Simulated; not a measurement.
# Si2EuAu2, r2SCAN: a self-consistent calculation at fixed positions

Program: an electronic-structure code (development build), plane waves with its own PAW datasets. The cell is a slab in vacuum. It was generated, and needn't be a real material.

## Input

Lengths are in Å, energies in eV and positions fractional. Keys for the starting density, mixing and convergence are left out.

```yaml
crystal:
  lattice:
    - [5.77647, 0.0, 0.0]
    - [-1.411695, 4.002091, 0.0]
    - [0.0, 0.0, 20.37641037]
  atoms:
    - { symbol: Si, position: [0.519607, 0.763129, 0.52753448] }
    - { symbol: Si, position: [0.108985, 0.586969, 0.58285096] }
    - { symbol: Eu, position: [0.120759, 0.008218, 0.45511719] }
    - { symbol: Au, position: [0.627582, 0.253767, 0.51240345] }
    - { symbol: Au, position: [0.507592, 0.645282, 0.41714904] }
kpoints:
  mp_grid: { grid: [4, 5, 1], shift: [0.5, 0.0, 0.0] }
magnetization:
  spin_polarized: true
scf:
  occupations: { method: fermi_dirac }
hamiltonian:
  pseudopotentials: { kind: paw }
  xc: r2scan
efield:
  axis: 3
  dipole_correction: true
basis:
  ecutwfc: 500
```

## Result

- Free energy: -36382.2330 eV per cell, -7276.4466 eV per atom (its zero depends on the PAW datasets)
- Energy extrapolated to zero smearing: -36382.1648 eV per cell
- Valence electrons: 63
- k-points at the start of the run: 10
- Spin: collinear
- Total spin moment of the cell: about 7.7 μB

Electrons near each atom are the smooth valence density's integral over a sphere (radii in Å: Si 1.40, Eu 1.40, Au 1.40). The spheres may overlap, only waves up to 11 Å⁻¹ are summed, and the values aren't ionic charges. The spin moments are the program's own, from other spheres that don't overlap.

| Atom | Electrons | Spin moment, μB |
|---|---|---|
| Si 1 | 4.48 | 0.00 |
| Si 2 | 2.83 | 0.14 |
| Eu 3 | 14.79 | 6.83 |
| Au 4 | 18.27 | 0.00 |
| Au 5 | 17.97 | 0.00 |

Long-wave Fourier components of the smooth valence density, as its integral over the cell times exp(-iG·r), in electrons:

| h k l | d, Å | Re | Im |
|---|---|---|---|
| 0 0 1 | 20.376 | -58.3 | -9.88 |
| 0 0 2 | 10.188 | 45.7 | 17.0 |
| 0 0 3 | 6.792 | -29.4 | -19.6 |
| 1 0 0 | 5.447 | -18.3 | 1.51 |
| 1 0 1 | 5.263 | 14.2 | 3.06 |
| 1 0 -1 | 5.263 | 18.9 | -7.04 |
| 0 0 4 | 5.094 | 14.0 | 17.3 |
| 1 0 2 | 4.804 | -7.14 | -4.36 |
| 1 0 -2 | 4.804 | -16.6 | 10.9 |
| 1 0 3 | 4.250 | -1.04 | 1.53 |
| 1 0 -3 | 4.250 | 12.8 | -11.2 |
| 0 0 5 | 4.075 | -2.68 | -11.4 |
| 0 1 0 | 4.002 | 1.35 | -0.72 |
| 0 1 1 | 3.927 | 3.45 | 2.64 |

This state isn't known to be the ground state.
